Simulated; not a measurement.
# Ca4Si4Pb4, LDA: a self-consistent calculation at fixed positions

Program: an electronic-structure code (development build), plane waves with its own PAW datasets. The cell is a known structure type with other elements put in, at an estimated volume. It was generated, and needn't be a real material.

## Input

Lengths are in Å, energies in eV and positions fractional. Keys for the starting density, mixing and convergence are left out.

```yaml
crystal:
  lattice:
    - [8.06798, 0.0, 0.0]
    - [0.0, 4.778275, 0.0]
    - [0.0, 0.0, 8.974268]
  atoms:
    - { symbol: Ca, position: [0.01945, 0.25, 0.68077] }
    - { symbol: Ca, position: [0.48055, 0.75, 0.18077] }
    - { symbol: Ca, position: [0.51945, 0.25, 0.81923] }
    - { symbol: Ca, position: [0.98055, 0.75, 0.31923] }
    - { symbol: Si, position: [0.27073, 0.25, 0.38565] }
    - { symbol: Si, position: [0.22927, 0.75, 0.88565] }
    - { symbol: Si, position: [0.77073, 0.25, 0.11435] }
    - { symbol: Si, position: [0.72927, 0.75, 0.61435] }
    - { symbol: Pb, position: [0.14423, 0.25, 0.06378] }
    - { symbol: Pb, position: [0.35577, 0.75, 0.56378] }
    - { symbol: Pb, position: [0.64423, 0.25, 0.43622] }
    - { symbol: Pb, position: [0.85577, 0.75, 0.93622] }
kpoints:
  mp_grid: { grid: [3, 4, 2], shift: [0.5, 0.5, 0.5] }
magnetization:
  spin_polarized: false
scf:
  occupations: { method: fermi_dirac }
  lower_state_search: "off"
hamiltonian:
  pseudopotentials: { kind: paw }
  xc: lda
basis:
  ecutwfc: 420
```

## Result

- Free energy: -55935.8758 eV per cell, -4661.3230 eV per atom (its zero depends on the PAW datasets)
- Energy extrapolated to zero smearing: -55935.7547 eV per cell
- Valence electrons: 112
- k-points at the start of the run: 4
- Spin: not polarised

Electrons near each atom are the smooth valence density's integral over a sphere (radii in Å: Ca 1.40, Si 1.40, Pb 1.40). The spheres may overlap, only waves up to 11 Å⁻¹ are summed, and the values aren't ionic charges.

| Atom | Electrons |
|---|---|
| Ca 1 | 8.34 |
| Ca 2 | 8.34 |
| Ca 3 | 8.34 |
| Ca 4 | 8.34 |
| Si 5 | 2.99 |
| Si 6 | 2.99 |
| Si 7 | 2.99 |
| Si 8 | 2.99 |
| Pb 9 | 12.06 |
| Pb 10 | 12.06 |
| Pb 11 | 12.06 |
| Pb 12 | 12.06 |

Long-wave Fourier components of the smooth valence density, as its integral over the cell times exp(-iG·r), in electrons:

| h k l | d, Å | Re | Im |
|---|---|---|---|
| 1 0 1 | 6.000 | 14.0 | 0.00 |
| 1 0 -1 | 6.000 | 14.0 | 0.00 |
| 0 0 2 | 4.487 | 11.1 | 0.00 |
| 0 1 1 | 4.218 | 4.28 | 0.00 |
| 0 1 -1 | 4.218 | -4.28 | 0.00 |
| 2 0 0 | 4.034 | 9.51 | 0.00 |
| 1 0 2 | 3.921 | -16.3 | 0.00 |
| 1 0 -2 | 3.921 | 16.3 | 0.00 |
| 1 1 1 | 3.738 | -19.8 | 0.00 |
| 1 1 -1 | 3.738 | -19.8 | 0.00 |
| 1 -1 1 | 3.738 | 19.8 | 0.00 |
| 1 -1 -1 | 3.738 | 19.8 | 0.00 |
| 2 0 1 | 3.679 | -6.75 | 0.00 |
| 2 0 -1 | 3.679 | 6.75 | 0.00 |

This state isn't known to be the ground state.
